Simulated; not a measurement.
# P2HAuCa2, a composed functional: a self-consistent calculation at fixed positions

Program: an electronic-structure code (development build), plane waves with its own PAW datasets. The cell is a crystal's, with a point defect. It was generated, and needn't be a real material.

## Input

Lengths are in Å, energies in eV and positions fractional. Keys for the starting density, mixing and convergence are left out.

```yaml
crystal:
  lattice:
    - [4.191841, -0.019989, 0.055556]
    - [-2.113232, 3.717698, 0.002369]
    - [0.102997, 0.064536, 7.573595]
  atoms:
    - { symbol: P, position: [0.334722, 0.624852, 0.736151] }
    - { symbol: P, position: [0.737051, 0.346883, 0.251353] }
    - { symbol: H, position: [0.302961, 0.672509, 0.246188] }
    - { symbol: Au, position: [0.633765, 0.249944, 0.757006] }
    - { symbol: Ca, position: [0.919892, 0.910425, 0.040807] }
    - { symbol: Ca, position: [0.009175, 0.005577, 0.478263] }
kpoints:
  mp_grid: { grid: [5, 5, 3], shift: [0.0, 0.5, 0.5] }
magnetization:
  spin_polarized: false
scf:
  occupations: { method: fermi_dirac }
  lower_state_search: "off"
hamiltonian:
  pseudopotentials: { kind: paw }
  xc: { exchange: rpw86, correlation: vwn5 }
total_charge: 2
basis:
  ecutwfc: 420
```

## Result

- Free energy: -18642.5968 eV per cell, -3107.0995 eV per atom (its zero depends on the PAW datasets)
- Energy extrapolated to zero smearing: -18642.5011 eV per cell
- Valence electrons: 48
- k-points at the start of the run: 38
- Spin: not polarised

Electrons near each atom are the smooth valence density's integral over a sphere (radii in Å: P 1.39, H 0.66, Au 1.40, Ca 1.40). The spheres may overlap, only waves up to 11 Å⁻¹ are summed, and the values aren't ionic charges.

| Atom | Electrons |
|---|---|
| P 1 | 4.46 |
| P 2 | 4.17 |
| H 3 | 0.52 |
| Au 4 | 17.82 |
| Ca 5 | 8.34 |
| Ca 6 | 8.31 |

Long-wave Fourier components of the smooth valence density, as its integral over the cell times exp(-iG·r), in electrons:

| h k l | d, Å | Re | Im |
|---|---|---|---|
| 0 0 1 | 7.571 | 0.18 | 13.0 |
| 0 0 2 | 3.785 | -7.57 | -0.71 |
| 0 1 0 | 3.707 | 8.37 | -10.1 |
| 1 -1 0 | 3.664 | -0.29 | -8.16 |
| 1 0 0 | 3.633 | 1.38 | 12.6 |
| 0 1 1 | 3.352 | 9.95 | 0.70 |
| 1 -1 1 | 3.318 | 4.90 | -10.9 |
| 1 0 1 | 3.317 | -6.38 | -7.57 |
| 0 1 -1 | 3.308 | -11.7 | 4.66 |
| 1 -1 -1 | 3.278 | -5.92 | 9.31 |
| 1 0 -1 | 3.236 | 4.16 | 14.8 |
| 0 1 2 | 2.671 | 13.0 | 11.6 |
| 1 0 2 | 2.664 | 16.9 | -6.86 |
| 1 -1 2 | 2.653 | 19.3 | 3.87 |

This state isn't known to be the ground state.
